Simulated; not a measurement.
# Ru6Ge6Nd3, PBE: a self-consistent calculation at fixed positions

Program: an electronic-structure code (development build), plane waves with its own PAW datasets. The cell is a slab in vacuum. It was generated, and needn't be a real material.

## Input

Lengths are in Å, energies in eV and positions fractional. Keys for the starting density, mixing and convergence are left out.

```yaml
crystal:
  lattice:
    - [4.38626, 0.0, 0.0]
    - [-0.362424, 4.324591, 0.0]
    - [0.0, 0.0, 26.508889]
  atoms:
    - { symbol: Ru, position: [0.797541, 0.282692, 0.023042] }
    - { symbol: Ru, position: [0.311426, 0.798436, 0.204982] }
    - { symbol: Ru, position: [0.858232, 0.24092, 0.396514] }
    - { symbol: Ru, position: [0.31277, 0.775952, 0.030474] }
    - { symbol: Ru, position: [0.802065, 0.243502, 0.213526] }
    - { symbol: Ru, position: [0.325116, 0.730973, 0.393105] }
    - { symbol: Ge, position: [0.803538, 0.781774, 0.163339] }
    - { symbol: Ge, position: [0.337456, 0.247246, 0.351616] }
    - { symbol: Ge, position: [0.81281, 0.66896, 0.533387] }
    - { symbol: Ge, position: [0.794646, 0.809881, 0.073607] }
    - { symbol: Ge, position: [0.297753, 0.276875, 0.256299] }
    - { symbol: Ge, position: [0.814804, 0.724339, 0.44186] }
    - { symbol: Nd, position: [0.313993, 0.298045, 0.115919] }
    - { symbol: Nd, position: [0.791989, 0.747933, 0.298838] }
    - { symbol: Nd, position: [0.274406, 0.190586, 0.481735] }
kpoints:
  mp_grid: { grid: [4, 4, 1], shift: [0.5, 0.0, 0.0] }
magnetization:
  spin_polarized: false
scf:
  occupations: { method: fermi_dirac }
  lower_state_search: "off"
hamiltonian:
  pseudopotentials: { kind: paw }
  xc: pbe
basis:
  ecutwfc: 420
```

## Result

- Free energy: -83032.5924 eV per cell, -5535.5062 eV per atom (its zero depends on the PAW datasets)
- Energy extrapolated to zero smearing: -83031.6729 eV per cell
- Valence electrons: 222
- k-points at the start of the run: 8
- Spin: not polarised

Electrons near each atom are the smooth valence density's integral over a sphere (radii in Å: Ru 1.40, Ge 1.40, Nd 1.40). The spheres may overlap, only waves up to 11 Å⁻¹ are summed, and the values aren't ionic charges.

| Atom | Electrons |
|---|---|
| Ru 1 | 14.85 |
| Ru 2 | 15.25 |
| Ru 3 | 15.29 |
| Ru 4 | 14.95 |
| Ru 5 | 15.26 |
| Ru 6 | 15.29 |
| Ge 7 | 13.43 |
| Ge 8 | 13.43 |
| Ge 9 | 12.73 |
| Ge 10 | 13.38 |
| Ge 11 | 13.34 |
| Ge 12 | 13.38 |
| Nd 13 | 11.50 |
| Nd 14 | 11.50 |
| Nd 15 | 11.49 |

Long-wave Fourier components of the smooth valence density, as the integral over the cell of the density times exp(-iG·r), in electrons:

| h k l | d, Å | Re | Im |
|---|---|---|---|
| 0 0 1 | 26.509 | -9.10 | -125 |
| 0 0 2 | 13.254 | 20.5 | -3.18 |
| 0 0 3 | 8.836 | -5.21 | -36.6 |
| 0 0 4 | 6.627 | 16.0 | 4.12 |
| 0 0 5 | 5.302 | 33.2 | -23.4 |
| 0 0 6 | 4.418 | -3.04 | -49.1 |
| 1 0 0 | 4.371 | 4.24 | 12.6 |
| 0 1 0 | 4.325 | 0.78 | 11.7 |
| 1 0 1 | 4.313 | -7.80 | 5.24 |
| 1 0 -1 | 4.313 | -3.08 | -0.53 |
| 0 1 1 | 4.268 | 5.74 | -2.51 |
| 0 1 -1 | 4.268 | 10.1 | 6.63 |
| 1 0 2 | 4.151 | 22.9 | 13.1 |
| 1 0 -2 | 4.151 | -4.75 | 18.0 |

This state isn't known to be the ground state. Spin polarisation was switched off, and a magnetic state may lie much lower.
